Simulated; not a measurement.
# N2OC2P2H3, B3LYP: a self-consistent calculation at fixed positions

Program: an electronic-structure code (development build), plane waves with its own PAW datasets. The system is an isolated atom, molecule or cluster in a periodic box.

## Input

Lengths are in Å, energies in eV and positions fractional. Keys for the starting density, mixing and convergence are left out.

```yaml
crystal:
  lattice:
    - [11.023212, 0.0, 0.0]
    - [0.0, 11.662594, 0.0]
    - [0.0, 0.0, 12.065334]
  atoms:
    - { symbol: "N", position: [0.482996965, 0.603625496, 0.491611894] }
    - { symbol: "N", position: [0.550369569, 0.603567902, 0.389208023] }
    - { symbol: O, position: [0.619812294, 0.504527133, 0.383694924] }
    - { symbol: C, position: [0.547984586, 0.404220025, 0.419518279], spin: 1.0 }
    - { symbol: P, position: [0.441617817, 0.455472444, 0.51668103] }
    - { symbol: C, position: [0.576622449, 0.626289597, 0.581839886] }
    - { symbol: P, position: [0.660123341, 0.65624816, 0.668493319] }
    - { symbol: H, position: [0.479779424, 0.601557808, 0.331506681] }
    - { symbol: H, position: [0.601205859, 0.34375184, 0.444930322] }
    - { symbol: H, position: [0.339876659, 0.461636759, 0.451376701] }
kpoints:
  mp_grid: { grid: [1, 1, 1], shift: [0, 0, 0] }
magnetization:
  spin_polarized: true
scf:
  occupations: { method: fermi_dirac }
hamiltonian:
  pseudopotentials: { kind: paw }
  xc: b3lyp
basis:
  ecutwfc: 420
```

## Result

- Free energy: -3404.4081 eV per cell, -340.4408 eV per atom (its zero depends on the PAW datasets)
- Valence electrons: 37
- k-points at the start of the run: 1
- Spin: collinear
- Total spin moment of the cell: about 1.0 μB

Electrons near each atom are the smooth valence density's integral over a sphere (radii in Å: N 1.02, O 0.95, C 1.06, P 1.39, H 0.66). The spheres may overlap, only waves up to 11 Å⁻¹ are summed, and the values aren't ionic charges. The spin moments are the program's own, from other spheres that don't overlap.

| Atom | Electrons | Spin moment, μB |
|---|---|---|
| N 1 | 5.28 | 0.00 |
| N 2 | 5.54 | 0.00 |
| O 3 | 5.89 | 0.09 |
| C 4 | 4.41 | 0.12 |
| P 5 | 5.44 | 0.01 |
| C 6 | 4.30 | 0.00 |
| P 7 | 5.27 | 0.00 |
| H 8 | 0.93 | 0.00 |
| H 9 | 1.05 | 0.00 |
| H 10 | 0.80 | 0.03 |

Long-wave Fourier components of the smooth valence density, as its integral over the cell times exp(-iG·r), in electrons:

| h k l | d, Å | Re | Im |
|---|---|---|---|
| 0 0 1 | 12.065 | -28.9 | -4.13 |
| 0 1 0 | 11.663 | -28.7 | 8.84 |
| 1 0 0 | 11.023 | -29.7 | 9.90 |
| 0 1 1 | 8.386 | 19.8 | -0.57 |
| 0 1 -1 | 8.386 | 26.0 | -10.8 |
| 1 0 1 | 8.138 | 24.1 | -1.34 |
| 1 0 -1 | 8.138 | 23.7 | -10.7 |
| 1 1 0 | 8.011 | 18.9 | -13.5 |
| 1 -1 0 | 8.011 | 27.8 | -0.22 |
| 1 1 1 | 6.674 | -16.6 | 1.26 |
| 1 1 -1 | 6.674 | -16.4 | 16.5 |
| 1 -1 1 | 6.674 | -24.4 | -2.36 |
| 1 -1 -1 | 6.674 | -18.6 | 1.50 |
| 0 0 2 | 6.033 | 12.1 | 8.01 |

This state isn't known to be the ground state.
